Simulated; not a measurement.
# Ni2Al2B2, r2SCAN: a self-consistent calculation at fixed positions

Program: an electronic-structure code (development build), plane waves with its own PAW datasets. The cell is a known structure type with other elements put in, at an estimated volume. It was generated, and needn't be a real material.

## Input

Lengths are in Å, energies in eV and positions fractional. Keys for the starting density, mixing and convergence are left out.

```yaml
crystal:
  lattice:
    - [3.012981, 0.0, 0.0]
    - [1.506491, -6.543325, 0.0]
    - [0.0, 0.0, -2.919249]
  atoms:
    - { symbol: Ni, position: [0.91002, 0.17996, 0.75] }
    - { symbol: Ni, position: [0.08998, 0.82004, 0.25] }
    - { symbol: Al, position: [0.30058, 0.39884, 0.25] }
    - { symbol: Al, position: [0.69942, 0.60116, 0.75] }
    - { symbol: B, position: [0.4645, 0.071, 0.25] }
    - { symbol: B, position: [0.5355, 0.929, 0.75] }
kpoints:
  mp_grid: { grid: [6, 3, 6], shift: [0.5, 0.0, 0.0] }
magnetization:
  spin_polarized: false
scf:
  occupations: { method: fermi_dirac, width: 0.0273 }
  lower_state_search: "off"
hamiltonian:
  pseudopotentials: { kind: paw }
  xc: r2scan
basis:
  ecutwfc: 500
```

## Result

- Free energy: -13084.4013 eV per cell, -2180.7336 eV per atom (its zero depends on the PAW datasets)
- Energy extrapolated to zero smearing: -13084.3981 eV per cell
- Valence electrons: 48
- k-points at the start of the run: 36
- Spin: not polarised

Electrons near each atom are the smooth valence density's integral over a sphere (radii in Å: Ni 1.38, Al 1.40, B 1.15). The spheres may overlap, only waves up to 11 Å⁻¹ are summed, and the values aren't ionic charges.

| Atom | Electrons |
|---|---|
| Ni 1 | 18.19 |
| Ni 2 | 18.19 |
| Al 3 | 2.84 |
| Al 4 | 2.84 |
| B 5 | 3.33 |
| B 6 | 3.33 |

Long-wave Fourier components of the smooth valence density, as its integral over the cell times exp(-iG·r), in electrons:

| h k l | d, Å | Re | Im |
|---|---|---|---|
| 0 1 0 | 6.543 | 15.4 | 0.00 |
| 0 2 0 | 3.272 | -15.6 | 0.00 |
| 1 0 0 | 2.936 | 19.8 | 0.00 |
| 1 1 0 | 2.936 | 19.9 | 0.00 |
| 0 1 1 | 2.666 | 21.9 | 0.00 |
| 0 1 -1 | 2.666 | -21.9 | 0.00 |
| 1 2 0 | 2.479 | -4.48 | 0.00 |
| 1 -1 0 | 2.479 | -4.48 | 0.00 |
| 0 3 0 | 2.181 | -21.5 | 0.00 |
| 0 2 1 | 2.178 | 16.1 | 0.00 |
| 0 2 -1 | 2.178 | -16.1 | 0.00 |
| 1 0 1 | 2.070 | -11.6 | 0.00 |
| 1 0 -1 | 2.070 | 11.6 | 0.00 |
| 1 1 1 | 2.070 | 11.6 | 0.00 |

This state isn't known to be the ground state.
